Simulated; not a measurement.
# Ca2Mo2O8, LDA with spin-orbit coupling: a self-consistent calculation at fixed positions

Program: an electronic-structure code (development build), plane waves with its own PAW datasets. The cell is strained, with displaced atoms. It was generated, and needn't be a real material.

## Input

Lengths are in Å, energies in eV and positions fractional. Keys for the starting density, mixing and convergence are left out.

```yaml
crystal:
  lattice:
    - [-2.55321043, 5.2992359, 2.54157715]
    - [2.4510824, -5.29693759, 2.51966592]
    - [2.5329447, 5.28746332, -2.53707025]
  atoms:
    - { symbol: Ca, position: [0.61677456, 0.24909121, 0.86238236] }
    - { symbol: Ca, position: [0.37822662, 0.73931162, 0.13062437] }
    - { symbol: Mo, position: [0.11375092, 0.25597595, 0.38004701] }
    - { symbol: Mo, position: [0.88358853, 0.76854365, 0.63788985] }
    - { symbol: O, position: [0.17499825, 0.11607999, 0.86723903] }
    - { symbol: O, position: [0.76573586, 0.38813381, 0.55675235] }
    - { symbol: O, position: [0.81889486, 0.87541637, 0.11626499] }
    - { symbol: O, position: [0.24648617, 0.61859282, 0.448542] }
    - { symbol: O, position: [0.04147415, 0.33774968, 0.73591115] }
    - { symbol: O, position: [0.4059463, 0.18527412, 0.22867277] }
    - { symbol: O, position: [0.96136778, 0.69062285, 0.3009199] }
    - { symbol: O, position: [0.61701887, 0.83675287, 0.79629525] }
kpoints:
  mp_grid: { grid: [4, 5, 4], shift: [0.0, 0.5, 0.0] }
magnetization:
  noncollinear: true
  spin_orbit: true
scf:
  occupations: { method: fermi_dirac, width: 0.0449 }
hamiltonian:
  pseudopotentials: { kind: paw_fr }
  xc: lda
basis:
  ecutwfc: 420
```

## Result

- Free energy: -17681.5314 eV per cell, -1473.4609 eV per atom (its zero depends on the PAW datasets)
- Energy extrapolated to zero smearing: -17681.5314 eV per cell
- Valence electrons: 96
- k-points at the start of the run: 42
- Spin: spinor wavefunctions, with every site's spin moment under 0.01 μB

Electrons near each atom are the smooth valence density's integral over a sphere (radii in Å: Ca 1.40, Mo 1.40, O 0.95). The spheres may overlap, only waves up to 11 Å⁻¹ are summed, and the values aren't ionic charges.

| Atom | Electrons |
|---|---|
| Ca 1 | 8.73 |
| Ca 2 | 8.77 |
| Mo 3 | 15.12 |
| Mo 4 | 15.68 |
| O 5 | 6.14 |
| O 6 | 5.94 |
| O 7 | 5.95 |
| O 8 | 6.10 |
| O 9 | 5.70 |
| O 10 | 5.64 |
| O 11 | 5.76 |
| O 12 | 5.75 |

Long-wave Fourier components of the smooth valence density, as its integral over the cell times exp(-iG·r), in electrons:

| h k l | d, Å | Re | Im |
|---|---|---|---|
| 1 -1 1 | 5.293 | 2.44 | 1.37 |
| 1 0 0 | 4.567 | 11.8 | 0.60 |
| 0 1 -1 | 4.564 | 10.4 | -0.55 |
| 1 -1 0 | 4.515 | 6.45 | 1.20 |
| 0 0 1 | 4.502 | -6.55 | 1.63 |
| 1 0 -1 | 3.593 | -0.87 | -0.50 |
| 0 1 0 | 3.509 | 0.20 | 0.34 |
| 2 -1 0 | 2.978 | 26.3 | 1.50 |
| 0 1 -2 | 2.968 | -27.2 | 0.91 |
| 1 -2 1 | 2.928 | 26.6 | 1.76 |
| 1 0 1 | 2.922 | -27.1 | 2.01 |
| 2 -1 1 | 2.896 | -3.68 | 0.20 |
| 1 -2 2 | 2.893 | -4.68 | -0.51 |
| 2 -2 1 | 2.885 | 7.90 | 2.52 |

This state isn't known to be the ground state.
